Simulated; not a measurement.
# Zn2SrSb2, r2SCAN: a self-consistent calculation at fixed positions

Program: an electronic-structure code (development build), plane waves with its own PAW datasets. The cell is a known structure type with other elements put in, at an estimated volume, with no exact symmetry. It was generated, and needn't be a real material.

## Input

Lengths are in Å, energies in eV and positions fractional. Keys for the starting density, mixing and convergence are left out.

```yaml
crystal:
  lattice:
    - [2.19633269, 3.81301587, 0.1496562]
    - [-2.23576539, 3.83578244, 0.14854188]
    - [0.00191055, 0.29520501, 7.79351909]
  atoms:
    - { symbol: Zn, position: [0.349634, 0.342406, 0.648978] }
    - { symbol: Zn, position: [0.698213, 0.683218, 0.370443] }
    - { symbol: Sr, position: [0.992772, 0.954639, 0.991303] }
    - { symbol: Sb, position: [0.346371, 0.324157, 0.267153] }
    - { symbol: Sb, position: [0.688201, 0.654485, 0.726757] }
kpoints:
  mp_grid: { grid: [5, 5, 3], shift: [0.0, 0.0, 0.0] }
magnetization:
  spin_polarized: false
scf:
  occupations: { method: tetrahedron }
  lower_state_search: "off"
hamiltonian:
  pseudopotentials: { kind: paw }
  xc: r2scan
basis:
  ecutwfc: 500
```

## Result

- Free energy: -23207.3982 eV per cell, -4641.4796 eV per atom (its zero depends on the PAW datasets)
- Valence electrons: 64
- k-points at the start of the run: 38
- Spin: not polarised

Electrons near each atom are the smooth valence density's integral over a sphere (radii in Å: Zn 1.40, Sr 1.40, Sb 1.40). The spheres may overlap, only waves up to 11 Å⁻¹ are summed, and the values aren't ionic charges.

| Atom | Electrons |
|---|---|
| Zn 1 | 11.24 |
| Zn 2 | 11.24 |
| Sr 3 | 8.05 |
| Sb 4 | 13.31 |
| Sb 5 | 13.36 |

Long-wave Fourier components of the smooth valence density, as its integral over the cell times exp(-iG·r), in electrons:

| h k l | d, Å | Re | Im |
|---|---|---|---|
| 0 0 1 | 7.776 | -9.28 | 1.23 |
| 0 0 2 | 3.888 | -18.3 | 0.29 |
| 0 1 0 | 3.850 | -14.3 | 1.66 |
| 1 1 0 | 3.816 | -15.7 | 4.79 |
| 1 0 0 | 3.816 | -12.8 | 2.67 |
| 1 1 1 | 3.535 | 18.8 | 3.10 |
| 0 1 1 | 3.503 | 6.87 | -2.08 |
| 1 0 1 | 3.480 | 6.41 | -1.72 |
| 0 1 -1 | 3.400 | 16.5 | 2.19 |
| 1 0 -1 | 3.373 | 16.3 | -1.75 |
| 1 1 -1 | 3.326 | 7.17 | -0.63 |
| 1 1 2 | 2.834 | 22.8 | -3.37 |
| 0 1 2 | 2.789 | 3.33 | 5.41 |
| 1 0 2 | 2.778 | 3.14 | 3.30 |

This state isn't known to be the ground state.
